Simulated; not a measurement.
# Na3F3O3Mo, PBE: a self-consistent calculation at fixed positions

Program: an electronic-structure code (development build), plane waves with its own PAW datasets. The cell is strained, with displaced atoms. It was generated, and needn't be a real material.

## Input

Lengths are in Å, energies in eV and positions fractional. Keys for the starting density, mixing and convergence are left out.

```yaml
crystal:
  lattice:
    - [-0.060431, -3.083096, 4.590969]
    - [2.73184, -1.688362, -4.653879]
    - [5.854472, 0.061478, -0.033568]
  atoms:
    - { symbol: Na, position: [0.232317, 0.462849, 0.308489] }
    - { symbol: F, position: [0.821815, 0.971843, 0.679746] }
    - { symbol: F, position: [0.348876, 0.185234, 0.704455] }
    - { symbol: F, position: [0.146155, 0.496577, 0.695066] }
    - { symbol: O, position: [0.246564, 0.145097, 0.147345] }
    - { symbol: O, position: [0.675862, 0.93538, 0.152802] }
    - { symbol: O, position: [0.903564, 0.599015, 0.1365] }
    - { symbol: Mo, position: [0.003679, 0.004147, 0.993858] }
    - { symbol: Na, position: [0.75396, 0.498314, 0.779619] }
    - { symbol: Na, position: [0.484651, 0.984353, 0.491997] }
kpoints:
  mp_grid: { grid: [4, 5, 4], shift: [0.0, 0.5, 0.0] }
magnetization:
  spin_polarized: false
scf:
  occupations: { method: methfessel_paxton, width: 0.2212 }
  lower_state_search: "off"
hamiltonian:
  pseudopotentials: { kind: paw }
  xc: pbe
basis:
  ecutwfc: 420
```

## Result

- Free energy: -13550.7408 eV per cell, -1355.0741 eV per atom (its zero depends on the PAW datasets)
- Energy extrapolated to zero smearing: -13550.7408 eV per cell
- Valence electrons: 80
- k-points at the start of the run: 42
- Spin: not polarised

Electrons near each atom are the smooth valence density's integral over a sphere (radii in Å: Na 1.40, F 0.96, O 0.95, Mo 1.40). The spheres may overlap, only waves up to 11 Å⁻¹ are summed, and the values aren't ionic charges.

| Atom | Electrons |
|---|---|
| Na 1 | 8.42 |
| F 2 | 6.75 |
| F 3 | 6.77 |
| F 4 | 6.76 |
| O 5 | 5.85 |
| O 6 | 5.70 |
| O 7 | 5.74 |
| Mo 8 | 14.41 |
| Na 9 | 8.40 |
| Na 10 | 8.55 |

Long-wave Fourier components of the smooth valence density, as its integral over the cell times exp(-iG·r), in electrons:

| h k l | d, Å | Re | Im |
|---|---|---|---|
| 0 0 1 | 4.868 | 4.69 | 5.47 |
| 1 -1 0 | 4.621 | 8.70 | 2.02 |
| 0 1 1 | 4.589 | 8.55 | -0.29 |
| 1 0 0 | 4.484 | 8.59 | -2.85 |
| 1 -1 -1 | 4.063 | 8.45 | -9.25 |
| 0 1 0 | 4.011 | 8.32 | -5.00 |
| 1 0 1 | 3.969 | 8.79 | 7.93 |
| 0 1 2 | 2.921 | 21.9 | -4.98 |
| 1 -1 1 | 2.918 | 20.8 | -6.85 |
| 1 0 -1 | 2.882 | 20.6 | 4.89 |
| 1 -2 -1 | 2.827 | 17.3 | -2.44 |
| 2 -1 0 | 2.763 | 14.9 | 0.42 |
| 1 1 1 | 2.733 | 11.7 | -2.05 |
| 1 -1 -2 | 2.510 | -1.93 | 2.09 |

This state isn't known to be the ground state.
